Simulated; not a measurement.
# IYbBi2O3, a composed functional: a self-consistent calculation at fixed positions

Program: an electronic-structure code (development build), plane waves with its own PAW datasets. The cell is a crystal's, with a point defect. It was generated, and needn't be a real material.

## Input

Lengths are in Å, energies in eV and positions fractional. Keys for the starting density, mixing and convergence are left out.

```yaml
crystal:
  lattice:
    - [3.998015, 0.056233, 0.076996]
    - [0.056233, 3.909112, 0.010068]
    - [0.189718, 0.024807, 9.919943]
  atoms:
    - { symbol: I, position: [0.013791, 0.964383, 0.513064] }
    - { symbol: Yb, position: [0.018833, 0.024579, 0.029654] }
    - { symbol: Bi, position: [0.521668, 0.51291, 0.739963] }
    - { symbol: Bi, position: [0.531043, 0.533017, 0.245562] }
    - { symbol: O, position: [0.469643, 0.007197, 0.851265] }
    - { symbol: O, position: [0.444941, 0.02137, 0.149416] }
    - { symbol: O, position: [0.950961, 0.470931, 0.11275] }
kpoints:
  mp_grid: { grid: [5, 5, 2], shift: [0.5, 0.5, 0.0] }
magnetization:
  spin_polarized: false
scf:
  occupations: { method: gaussian, width: 0.0582 }
  lower_state_search: "off"
hamiltonian:
  pseudopotentials: { kind: paw }
  xc:
    exchange: { pbe: { weight: 1.0, kappa: 1.244, mu: 0.259 } }
    correlation: { pbe: { weight: 1.0, beta: 0.0725 } }
basis:
  ecutwfc: 420
```

## Result

- Free energy: -48076.7820 eV per cell, -6868.1117 eV per atom (its zero depends on the PAW datasets)
- Energy extrapolated to zero smearing: -48076.7750 eV per cell
- Valence electrons: 89
- k-points at the start of the run: 26
- Spin: not polarised

Electrons near each atom are the smooth valence density's integral over a sphere (radii in Å: I 1.40, Yb 1.40, Bi 1.40, O 0.95). The spheres may overlap, only waves up to 11 Å⁻¹ are summed, and the values aren't ionic charges.

| Atom | Electrons |
|---|---|
| I 1 | 15.10 |
| Yb 2 | 22.45 |
| Bi 3 | 12.66 |
| Bi 4 | 12.78 |
| O 5 | 5.61 |
| O 6 | 5.75 |
| O 7 | 5.81 |

Long-wave Fourier components of the smooth valence density, as its integral over the cell times exp(-iG·r), in electrons:

| h k l | d, Å | Re | Im |
|---|---|---|---|
| 0 0 1 | 9.914 | 17.4 | -6.71 |
| 0 0 2 | 4.957 | 7.54 | -17.1 |
| 1 0 0 | 3.995 | 6.55 | -1.21 |
| 0 1 0 | 3.908 | 16.2 | 0.80 |
| 1 0 1 | 3.755 | 4.96 | -7.26 |
| 1 0 -1 | 3.657 | 3.80 | 4.15 |
| 0 1 1 | 3.641 | 8.33 | -6.00 |
| 0 1 -1 | 3.630 | 9.41 | -7.12 |
| 0 0 3 | 3.305 | -6.52 | -10.6 |
| 1 0 2 | 3.170 | 45.8 | -15.5 |
| 0 1 2 | 3.075 | 36.2 | -3.97 |
| 0 1 -2 | 3.063 | 39.3 | -0.58 |
| 1 0 -2 | 3.054 | 44.4 | 6.51 |
| 1 1 0 | 2.834 | 26.3 | -11.1 |

This state isn't known to be the ground state.
